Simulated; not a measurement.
# PSi, PBE: a self-consistent calculation at fixed positions

Program: an electronic-structure code (development build), plane waves with its own PAW datasets. The cell matches entry 1541640 of the Crystallography Open Database, at 1.029 times its volume per atom.

## Input

Lengths are in Å, energies in eV and positions fractional. Keys for the starting density, mixing and convergence are left out.

```yaml
crystal:
  lattice:
    - [0.0, 2.645948, 2.645948]
    - [2.645948, 0.0, 2.645948]
    - [2.645948, 2.645948, 0.0]
  atoms:
    - { symbol: P, position: [0.25, 0.25, 0.25] }
    - { symbol: Si, position: [0.0, 0.0, 0.0] }
kpoints:
  mp_grid: { grid: [6, 6, 6], shift: [0.0, 0.0, 0.0] }
magnetization:
  spin_polarized: false
scf:
  occupations: { method: fermi_dirac }
  lower_state_search: "off"
hamiltonian:
  pseudopotentials: { kind: paw }
  xc: pbe
basis:
  ecutwfc: 420
```

## Result

- Free energy: -1391.1516 eV per cell, -695.5758 eV per atom (its zero depends on the PAW datasets)
- Energy extrapolated to zero smearing: -1391.1284 eV per cell
- Valence electrons: 9
- k-points at the start of the run: 16
- Spin: not polarised

Electrons near each atom are the smooth valence density's integral over a sphere (radii in Å: P 1.39, Si 1.40). The spheres may overlap, only waves up to 11 Å⁻¹ are summed, and the values aren't ionic charges.

| Atom | Electrons |
|---|---|
| P 1 | 4.84 |
| Si 2 | 3.62 |

Long-wave Fourier components of the smooth valence density, as the integral over the cell of the density times exp(-iG·r), in electrons:

| h k l | d, Å | Re | Im |
|---|---|---|---|
| 0 0 1 | 3.055 | 1.09 | -1.84 |
| 0 1 0 | 3.055 | 1.09 | -1.84 |
| 1 0 0 | 3.055 | 1.09 | -1.84 |
| 1 1 1 | 3.055 | 1.09 | 1.84 |
| 0 1 1 | 2.646 | -0.61 | 0.00 |
| 1 0 1 | 2.646 | -0.61 | 0.00 |
| 1 1 0 | 2.646 | -0.61 | 0.00 |
| 0 1 -1 | 1.871 | 0.11 | 0.00 |
| 1 0 -1 | 1.871 | 0.11 | 0.00 |
| 1 1 2 | 1.871 | 0.11 | 0.00 |
| 1 2 1 | 1.871 | 0.11 | 0.00 |
| 1 -1 0 | 1.871 | 0.11 | 0.00 |
| 2 1 1 | 1.871 | 0.11 | 0.00 |
| 0 1 2 | 1.596 | -0.23 | -0.19 |

This state isn't known to be the ground state.
